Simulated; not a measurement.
# Bi2O9SrTa2, r2SCAN: a self-consistent calculation at fixed positions

Program: an electronic-structure code (development build), plane waves with its own PAW datasets. The cell matches entry 1531920 of the Crystallography Open Database, at 1.000 times its volume per atom.

## Input

Lengths are in Å, energies in eV and positions fractional. Keys for the starting density, mixing and convergence are left out.

```yaml
crystal:
  lattice:
    - [-1.9635, 1.9635, 12.571]
    - [1.9635, -1.9635, 12.571]
    - [1.9635, 1.9635, -12.571]
  atoms:
    - { symbol: Bi, position: [0.2007, 0.2007, 0.0] }
    - { symbol: Bi, position: [0.7993, 0.7993, 0.0] }
    - { symbol: O, position: [0.5, 0.5, 0.0] }
    - { symbol: O, position: [0.3479, 0.3479, 0.0] }
    - { symbol: O, position: [0.6521, 0.6521, 0.0] }
    - { symbol: Sr, position: [0.0, 0.0, 0.0] }
    - { symbol: O, position: [0.75, 0.25, 0.5] }
    - { symbol: O, position: [0.25, 0.75, 0.5] }
    - { symbol: O, position: [0.5756, 0.0756, 0.5] }
    - { symbol: O, position: [0.0756, 0.5756, 0.5] }
    - { symbol: O, position: [0.4244, 0.9244, 0.5] }
    - { symbol: O, position: [0.9244, 0.4244, 0.5] }
    - { symbol: Ta, position: [0.414, 0.414, 0.0] }
    - { symbol: Ta, position: [0.586, 0.586, 0.0] }
kpoints:
  mp_grid: { grid: [5, 5, 6], shift: [0.0, 0.0, 0.0] }
magnetization:
  spin_polarized: false
scf:
  occupations: { method: tetrahedron }
  lower_state_search: "off"
hamiltonian:
  pseudopotentials: { kind: paw }
  xc: r2scan
basis:
  ecutwfc: 500
```

## Result

- Free energy: -53393.5058 eV per cell, -3813.8218 eV per atom (its zero depends on the PAW datasets)
- Valence electrons: 120
- k-points at the start of the run: 48
- Spin: not polarised

Electrons near each atom are the smooth valence density's integral over a sphere (radii in Å: Bi 1.40, O 0.95, Sr 1.40, Ta 1.40). The spheres may overlap, only waves up to 11 Å⁻¹ are summed, and the values aren't ionic charges.

| Atom | Electrons |
|---|---|
| Bi 1 | 12.50 |
| Bi 2 | 12.50 |
| O 3 | 5.76 |
| O 4 | 5.94 |
| O 5 | 5.94 |
| Sr 6 | 8.04 |
| O 7 | 5.69 |
| O 8 | 5.69 |
| O 9 | 5.84 |
| O 10 | 5.84 |
| O 11 | 5.84 |
| O 12 | 5.84 |
| Ta 13 | 12.59 |
| Ta 14 | 12.59 |

Long-wave Fourier components of the smooth valence density, as its integral over the cell times exp(-iG·r), in electrons:

| h k l | d, Å | Re | Im |
|---|---|---|---|
| 1 1 -1 | 12.571 | 1.94 | 0.00 |
| 2 2 -2 | 6.285 | 5.04 | 0.00 |
| 3 3 -3 | 4.190 | -21.4 | 0.00 |
| 1 0 -1 | 3.880 | -13.2 | 0.00 |
| 0 1 0 | 3.880 | -13.2 | 0.00 |
| 0 1 -1 | 3.880 | -13.2 | 0.00 |
| 1 0 0 | 3.880 | -13.2 | 0.00 |
| 2 1 -2 | 3.556 | -3.65 | 0.00 |
| 1 2 -2 | 3.556 | -3.65 | 0.00 |
| 1 2 -1 | 3.556 | -3.65 | 0.00 |
| 2 1 -1 | 3.556 | -3.65 | 0.00 |
| 4 4 -4 | 3.143 | -11.9 | 0.00 |
| 2 3 -3 | 3.095 | 27.6 | 0.00 |
| 3 2 -3 | 3.095 | 27.6 | 0.00 |

This state isn't known to be the ground state.
